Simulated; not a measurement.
# Ge5S20Y5Li10, a composed functional: a self-consistent calculation at fixed positions

Program: an electronic-structure code (development build), plane waves with its own PAW datasets. The cell is a slab in vacuum. It was generated, and needn't be a real material.

## Input

Lengths are in Å, energies in eV and positions fractional. Keys for the starting density, mixing and convergence are left out.

```yaml
crystal:
  lattice:
    - [8.786517, 0.0, 0.0]
    - [-0.014172, 5.77189, 0.0]
    - [0.0, 0.0, 29.68297132]
  atoms:
    - { symbol: Ge, position: [0.193919, 0.72253, 0.31430831] }
    - { symbol: Ge, position: [0.713764, 0.329482, 0.41953634] }
    - { symbol: Ge, position: [0.189471, 0.911381, 0.50790227] }
    - { symbol: Ge, position: [0.682384, 0.540903, 0.60621232] }
    - { symbol: Ge, position: [0.151009, 0.107493, 0.70194646] }
    - { symbol: S, position: [0.353431, 0.89661, 0.28789725] }
    - { symbol: S, position: [0.858554, 0.444478, 0.37603319] }
    - { symbol: S, position: [0.355019, 0.092066, 0.47946027] }
    - { symbol: S, position: [0.861984, 0.652881, 0.56711358] }
    - { symbol: S, position: [0.373762, 0.223317, 0.66422597] }
    - { symbol: S, position: [0.222804, 0.338339, 0.30595703] }
    - { symbol: S, position: [0.649047, 0.955963, 0.40192357] }
    - { symbol: S, position: [0.15674, 0.584031, 0.50362175] }
    - { symbol: S, position: [0.652564, 0.143246, 0.59067826] }
    - { symbol: S, position: [0.194985, 0.744885, 0.69260237] }
    - { symbol: S, position: [0.004819, 0.83758, 0.29362727] }
    - { symbol: S, position: [0.481593, 0.441912, 0.3822831] }
    - { symbol: S, position: [0.960819, 0.058576, 0.47841646] }
    - { symbol: S, position: [0.465812, 0.661483, 0.5667014] }
    - { symbol: S, position: [0.954024, 0.279475, 0.66701243] }
    - { symbol: S, position: [0.705352, 0.214994, 0.28635947] }
    - { symbol: S, position: [0.16959, 0.859932, 0.38507442] }
    - { symbol: S, position: [0.654214, 0.393799, 0.4842396] }
    - { symbol: S, position: [0.152061, 0.041725, 0.58758732] }
    - { symbol: S, position: [0.677366, 0.571096, 0.67838664] }
    - { symbol: "Y", position: [0.667466, 0.712387, 0.32777176] }
    - { symbol: "Y", position: [0.165708, 0.328222, 0.42029268] }
    - { symbol: "Y", position: [0.647322, 0.916567, 0.51706172] }
    - { symbol: "Y", position: [0.151446, 0.560573, 0.61302259] }
    - { symbol: "Y", position: [0.658903, 0.128925, 0.70704485] }
    - { symbol: Li, position: [0.917989, 0.230767, 0.31186844] }
    - { symbol: Li, position: [0.436642, 0.814731, 0.41341682] }
    - { symbol: Li, position: [0.92889, 0.38047, 0.49892744] }
    - { symbol: Li, position: [0.399382, 0.968253, 0.60752336] }
    - { symbol: Li, position: [0.93053, 0.638767, 0.71364053] }
    - { symbol: Li, position: [0.41312, 0.225583, 0.31575621] }
    - { symbol: Li, position: [0.911618, 0.813222, 0.41149439] }
    - { symbol: Li, position: [0.406225, 0.418029, 0.50575391] }
    - { symbol: Li, position: [0.944928, 0.011115, 0.61203628] }
    - { symbol: Li, position: [0.403423, 0.565184, 0.70371259] }
kpoints:
  mp_grid: { grid: [2, 3, 1], shift: [0.5, 0.0, 0.0] }
magnetization:
  spin_polarized: false
scf:
  occupations: { method: fermi_dirac, width: 0.0126 }
  lower_state_search: "off"
hamiltonian:
  pseudopotentials: { kind: paw }
  xc: { exchange: r2scan, correlation: pbe }
efield:
  axis: 3
  dipole_correction: true
basis:
  ecutwfc: 500
```

## Result

- Free energy: -61012.5119 eV per cell, -1525.3128 eV per atom (its zero depends on the PAW datasets)
- Energy extrapolated to zero smearing: -61012.5053 eV per cell
- Valence electrons: 275
- k-points at the start of the run: 3
- Spin: not polarised

Electrons near each atom are the smooth valence density's integral over a sphere (radii in Å: Ge 1.40, S 1.32, Y 1.40, Li 1.40). The spheres may overlap, only waves up to 11 Å⁻¹ are summed, and the values aren't ionic charges.

| Atom | Electrons |
|---|---|
| Ge 1 | 14.34 |
| Ge 2 | 13.88 |
| Ge 3 | 13.87 |
| Ge 4 | 13.49 |
| Ge 5 | 13.20 |
| S 6 | 5.78 |
| S 7 | 5.78 |
| S 8 | 5.78 |
| S 9 | 5.63 |
| S 10 | 5.47 |
| S 11 | 5.46 |
| S 12 | 5.54 |
| S 13 | 5.82 |
| S 14 | 5.46 |
| S 15 | 5.62 |
| S 16 | 5.74 |
| S 17 | 5.43 |
| S 18 | 5.52 |
| S 19 | 5.53 |
| S 20 | 5.51 |
| S 21 | 5.28 |
| S 22 | 5.46 |
| S 23 | 5.67 |
| S 24 | 5.48 |
| S 25 | 5.52 |
| Y 26 | 8.65 |
| Y 27 | 8.63 |
| Y 28 | 8.79 |
| Y 29 | 8.72 |
| Y 30 | 8.68 |
| Li 31 | 3.27 |
| Li 32 | 3.21 |
| Li 33 | 3.43 |
| Li 34 | 3.29 |
| Li 35 | 2.61 |
| Li 36 | 3.89 |
| Li 37 | 2.90 |
| Li 38 | 3.40 |
| Li 39 | 3.42 |
| Li 40 | 3.03 |

Long-wave Fourier components of the smooth valence density, as its integral over the cell times exp(-iG·r), in electrons:

| h k l | d, Å | Re | Im |
|---|---|---|---|
| 0 0 1 | 29.683 | -182 | -0.22 |
| 0 0 2 | 14.841 | 11.5 | 0.20 |
| 0 0 3 | 9.894 | 60.0 | 0.24 |
| 1 0 0 | 8.787 | 3.93 | -7.66 |
| 1 0 1 | 8.425 | -2.20 | 2.29 |
| 1 0 -1 | 8.425 | 1.75 | -1.56 |
| 1 0 2 | 7.561 | -5.44 | 9.00 |
| 1 0 -2 | 7.561 | -5.11 | 10.8 |
| 0 0 4 | 7.421 | -8.96 | -0.43 |
| 1 0 3 | 6.570 | 7.42 | -5.91 |
| 1 0 -3 | 6.570 | -0.53 | -1.67 |
| 0 0 5 | 5.937 | -42.2 | -0.60 |
| 0 1 0 | 5.772 | 1.35 | 0.12 |
| 1 0 4 | 5.669 | 1.08 | -14.6 |

This state isn't known to be the ground state.
